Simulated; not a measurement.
# Tl2Ag, a composed functional: a self-consistent calculation at fixed positions

Program: an electronic-structure code (development build), plane waves with its own PAW datasets. The cell is a known structure type with other elements put in, then strained and with its atoms displaced. It was generated, and needn't be a real material.

## Input

Lengths are in Å, energies in eV and positions fractional. Keys for the starting density, mixing and convergence are left out.

```yaml
crystal:
  lattice:
    - [2.237883, 3.673376, -0.036063]
    - [-2.129697, 3.610914, -0.023624]
    - [-0.013194, -0.036551, 4.41802]
  atoms:
    - { symbol: Tl, position: [0.343222, 0.3441, 0.5248] }
    - { symbol: Tl, position: [0.645308, 0.664012, 0.509891] }
    - { symbol: Ag, position: [0.004154, 0.00294, 0.003684] }
kpoints:
  mp_grid: { grid: [5, 5, 4], shift: [0.5, 0.5, 0.5] }
magnetization:
  spin_polarized: false
scf:
  occupations: { method: fermi_dirac }
  lower_state_search: "off"
hamiltonian:
  pseudopotentials: { kind: paw }
  xc: { exchange: pbe, correlation: lda }
basis:
  ecutwfc: 420
```

## Result

- Free energy: -30718.7914 eV per cell, -10239.5971 eV per atom (its zero depends on the PAW datasets)
- Energy extrapolated to zero smearing: -30718.7691 eV per cell
- Valence electrons: 45
- k-points at the start of the run: 50
- Spin: not polarised

Electrons near each atom are the smooth valence density's integral over a sphere (radii in Å: Tl 1.40, Ag 1.40). The spheres may overlap, only waves up to 11 Å⁻¹ are summed, and the values aren't ionic charges.

| Atom | Electrons |
|---|---|
| Tl 1 | 11.85 |
| Tl 2 | 11.85 |
| Ag 3 | 17.96 |

Long-wave Fourier components of the smooth valence density, as its integral over the cell times exp(-iG·r), in electrons:

| h k l | d, Å | Re | Im |
|---|---|---|---|
| 0 0 1 | 4.418 | -3.23 | 1.69 |
| 1 0 0 | 3.793 | 4.63 | -0.74 |
| 0 1 0 | 3.697 | 5.40 | -0.04 |
| 1 1 0 | 3.641 | 8.07 | -0.70 |
| 1 0 -1 | 2.897 | 19.5 | 1.00 |
| 1 0 1 | 2.859 | 20.3 | -1.19 |
| 0 1 -1 | 2.840 | 18.6 | 0.59 |
| 1 1 -1 | 2.832 | 17.5 | 0.38 |
| 0 1 1 | 2.830 | 19.5 | -1.50 |
| 1 1 1 | 2.787 | 16.1 | -1.22 |
| 0 0 2 | 2.209 | 18.4 | -2.41 |
| 1 -1 0 | 2.183 | 18.2 | 0.47 |
| 2 1 0 | 2.148 | 17.5 | -0.27 |
| 1 2 0 | 2.096 | 17.0 | -0.68 |

This state isn't known to be the ground state.
